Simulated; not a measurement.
# Rb2Li2Cr2O8, a composed functional: a self-consistent calculation at fixed positions

Program: an electronic-structure code (development build), plane waves with its own PAW datasets. The cell is disordered. It was generated, and needn't be a real material.

## Input

Lengths are in Å, energies in eV and positions fractional. Keys for the starting density, mixing and convergence are left out.

```yaml
crystal:
  lattice:
    - [6.194531, -0.895245, 0.199938]
    - [-0.622322, 5.266038, 0.036483]
    - [-0.149825, -0.686305, 7.362549]
  atoms:
    - { symbol: Rb, position: [0.617988, 0.169261, 0.685244] }
    - { symbol: Rb, position: [0.206108, 0.549066, 0.861028] }
    - { symbol: Li, position: [0.086901, 0.390914, 0.280085] }
    - { symbol: Li, position: [0.510004, 0.49476, 0.198436] }
    - { symbol: Cr, position: [0.749632, 0.740658, 0.925595] }
    - { symbol: Cr, position: [0.077699, 0.979752, 0.610056] }
    - { symbol: O, position: [0.203117, 0.827559, 0.335674] }
    - { symbol: O, position: [0.682514, 0.862343, 0.364345] }
    - { symbol: O, position: [0.782378, 0.323794, 0.045535] }
    - { symbol: O, position: [0.052136, 0.871504, 0.133618] }
    - { symbol: O, position: [0.379882, 0.988126, 0.152249] }
    - { symbol: O, position: [0.719947, 0.272988, 0.319711] }
    - { symbol: O, position: [0.828007, 0.037041, 0.174414] }
    - { symbol: O, position: [0.60623, 0.64967, 0.552474] }
kpoints:
  mp_grid: { grid: [3, 4, 3], shift: [0.5, 0.0, 0.5] }
magnetization:
  spin_polarized: false
scf:
  occupations: { method: fermi_dirac }
  lower_state_search: "off"
hamiltonian:
  pseudopotentials: { kind: paw }
  xc: { exchange: { slater: 0.55, pbe: 0.45 }, correlation: lyp }
basis:
  ecutwfc: 420
```

## Result

- Free energy: -17878.6663 eV per cell, -1277.0476 eV per atom (its zero depends on the PAW datasets)
- Energy extrapolated to zero smearing: -17878.2437 eV per cell
- Valence electrons: 100
- k-points at the start of the run: 19
- Spin: not polarised

Electrons near each atom are the smooth valence density's integral over a sphere (radii in Å: Rb 1.40, Li 1.40, Cr 1.40, O 0.95). The spheres may overlap, only waves up to 11 Å⁻¹ are summed, and the values aren't ionic charges.

| Atom | Electrons |
|---|---|
| Rb 1 | 7.50 |
| Rb 2 | 7.48 |
| Li 3 | 2.52 |
| Li 4 | 2.56 |
| Cr 5 | 12.74 |
| Cr 6 | 12.68 |
| O 7 | 5.30 |
| O 8 | 5.26 |
| O 9 | 5.32 |
| O 10 | 5.29 |
| O 11 | 5.23 |
| O 12 | 5.28 |
| O 13 | 5.31 |
| O 14 | 5.30 |

Long-wave Fourier components of the smooth valence density, as the integral over the cell of the density times exp(-iG·r), in electrons:

| h k l | d, Å | Re | Im |
|---|---|---|---|
| 0 0 1 | 7.370 | 4.38 | -6.37 |
| 1 0 0 | 6.050 | 5.99 | 17.1 |
| 0 1 0 | 5.107 | 17.8 | 14.2 |
| 1 0 1 | 4.685 | 4.74 | 7.82 |
| 1 0 -1 | 4.668 | 0.15 | 6.45 |
| 1 -1 0 | 4.516 | 5.74 | -6.14 |
| 0 1 -1 | 4.363 | -6.63 | 9.89 |
| 0 1 1 | 4.051 | -11.0 | -3.53 |
| 1 -1 1 | 3.982 | -3.09 | 13.1 |
| 1 -1 -1 | 3.731 | -3.69 | -9.70 |
| 0 0 2 | 3.685 | -2.56 | -7.05 |
| 1 1 0 | 3.486 | 13.2 | 0.09 |
| 1 1 -1 | 3.217 | -7.88 | 11.5 |
| 1 0 2 | 3.153 | -4.93 | 2.43 |

This state isn't known to be the ground state. Spin polarisation was switched off, and a magnetic state may lie much lower.
